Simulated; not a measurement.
# TeAl2, HSE06: a self-consistent calculation at fixed positions

Program: an electronic-structure code (development build), plane waves with its own PAW datasets. The cell is a known structure type with other elements put in, then strained and with its atoms displaced. It was generated, and needn't be a real material.

## Input

Lengths are in Å, energies in eV and positions fractional. Keys for the starting density, mixing and convergence are left out.

```yaml
crystal:
  lattice:
    - [-0.012817, 3.237919, 3.256819]
    - [3.325804, -0.069301, 3.313303]
    - [3.265723, 3.234322, -0.00922]
  atoms:
    - { symbol: Te, position: [0.992632, 0.983577, 0.014131] }
    - { symbol: Al, position: [0.263329, 0.24041, 0.245654] }
    - { symbol: Al, position: [0.755878, 0.746991, 0.753202] }
kpoints:
  mp_grid: { grid: [3, 3, 3], shift: [0, 0, 0] }
magnetization:
  spin_polarized: false
scf:
  occupations: { method: fermi_dirac }
hamiltonian:
  pseudopotentials: { kind: paw }
  xc: hse06
basis:
  ecutwfc: 420
```

## Result

The hybrid ran on the mesh above. Its free energy and density were then corrected to a 5×5×5 mesh, by adding the change that a PBE run showed between the two meshes.

- Free energy: -8058.3986 eV per cell, -2686.1329 eV per atom (its zero depends on the PAW datasets)
- Valence electrons: 22
- k-points at the start of the run: 14
- Spin: not polarised

Electrons near each atom are the smooth valence density's integral over a sphere (radii in Å: Te 1.40, Al 1.40). The spheres may overlap, only waves up to 11 Å⁻¹ are summed, and the values aren't ionic charges.

| Atom | Electrons |
|---|---|
| Te 1 | 14.18 |
| Al 2 | 1.93 |
| Al 3 | 1.93 |

Long-wave Fourier components of the smooth valence density, as its integral over the cell times exp(-iG·r), in electrons:

| h k l | d, Å | Re | Im |
|---|---|---|---|
| 0 1 0 | 3.868 | 11.2 | 1.16 |
| 1 0 0 | 3.780 | 11.0 | 0.52 |
| 0 0 1 | 3.775 | 11.1 | -0.98 |
| 1 1 1 | 3.760 | 11.0 | 0.67 |
| 0 1 1 | 3.301 | 8.76 | 0.09 |
| 1 1 0 | 3.289 | 8.64 | 1.52 |
| 1 0 1 | 3.270 | 8.72 | -0.35 |
| 1 -1 0 | 2.349 | 7.35 | -0.42 |
| 1 2 1 | 2.346 | 7.24 | 1.20 |
| 0 1 -1 | 2.342 | 7.19 | 1.40 |
| 1 0 -1 | 2.314 | 7.13 | 0.97 |
| 1 1 2 | 2.298 | 7.12 | -0.20 |
| 2 1 1 | 2.296 | 7.05 | 0.77 |
| 0 2 1 | 2.012 | 5.93 | 0.69 |

This state isn't known to be the ground state.
